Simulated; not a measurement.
# Zn2Si2Eu2, r2SCAN +U: a self-consistent calculation at fixed positions

Program: an electronic-structure code (development build), plane waves with its own PAW datasets. The cell matches entry 1527808 of the Crystallography Open Database, at 0.996 times its volume per atom.

## Input

Lengths are in Å, energies in eV and positions fractional. Keys for the starting density, mixing and convergence are left out.

```yaml
crystal:
  lattice:
    - [2.147974, 3.720399, 0.0]
    - [-2.147974, 3.720399, 0.0]
    - [0.0, 0.0, 8.603879]
  atoms:
    - { symbol: Zn, position: [0.3333, 0.3334, 0.25] }
    - { symbol: Zn, position: [0.6666, 0.6667, 0.75] }
    - { symbol: Si, position: [0.3333, 0.3334, 0.75] }
    - { symbol: Si, position: [0.6666, 0.6667, 0.25] }
    - { symbol: Eu, position: [0.0, 0.0, 0.0], spin: 7.0 }
    - { symbol: Eu, position: [0.0, 0.0, 0.5], spin: 7.0 }
kpoints:
  mp_grid: { grid: [5, 5, 2], shift: [0.0, 0.0, 0.0] }
magnetization:
  spin_polarized: true
  magnetic_field: -18.72
scf:
  occupations: { method: fermi_dirac }
hamiltonian:
  pseudopotentials: { kind: paw }
  xc: r2scan
  hubbard:
    projectors: all-electron-ortho-atomic
    sites: [{ species: Eu, l: f, u: 3.04, j: 0.94 }]
basis:
  ecutwfc: 500
```

## Result

- Free energy: -25492.9544 eV per cell, -4248.8257 eV per atom (its zero depends on the PAW datasets)
- Energy extrapolated to zero smearing: -25492.9058 eV per cell
- Valence electrons: 66
- k-points at the start of the run: 18
- Spin: collinear
- Total spin moment of the cell: about -14.1 μB

Electrons near each atom are the smooth valence density's integral over a sphere (radii in Å: Zn 1.40, Si 1.40, Eu 1.40). The spheres may overlap, only waves up to 11 Å⁻¹ are summed, and the values aren't ionic charges. The spin moments are the program's own, from other spheres that don't overlap.

| Atom | Electrons | Spin moment, μB |
|---|---|---|
| Zn 1 | 11.42 | -0.01 |
| Zn 2 | 11.42 | -0.01 |
| Si 3 | 3.35 | 0.06 |
| Si 4 | 3.35 | 0.06 |
| Eu 5 | 14.82 | -6.89 |
| Eu 6 | 14.82 | -6.89 |

Long-wave Fourier components of the smooth valence density, as its integral over the cell times exp(-iG·r), in electrons:

| h k l | d, Å | Re | Im |
|---|---|---|---|
| 0 0 2 | 4.302 | 0.64 | 0.00 |
| 0 1 0 | 3.720 | 11.7 | 0.00 |
| 1 0 0 | 3.720 | 11.7 | 0.00 |
| 1 1 0 | 3.720 | 11.7 | 0.00 |
| 0 1 1 | 3.415 | -12.9 | 0.00 |
| 0 1 -1 | 3.415 | 12.9 | 0.00 |
| 1 0 1 | 3.415 | -12.9 | 0.00 |
| 1 0 -1 | 3.415 | 12.9 | 0.00 |
| 1 1 1 | 3.415 | 12.9 | 0.00 |
| 1 1 -1 | 3.415 | -12.9 | 0.00 |
| 0 1 2 | 2.814 | 27.5 | 0.00 |
| 0 1 -2 | 2.814 | 27.5 | 0.00 |
| 1 0 2 | 2.814 | 27.5 | 0.00 |
| 1 0 -2 | 2.814 | 27.5 | 0.00 |

This state isn't known to be the ground state.
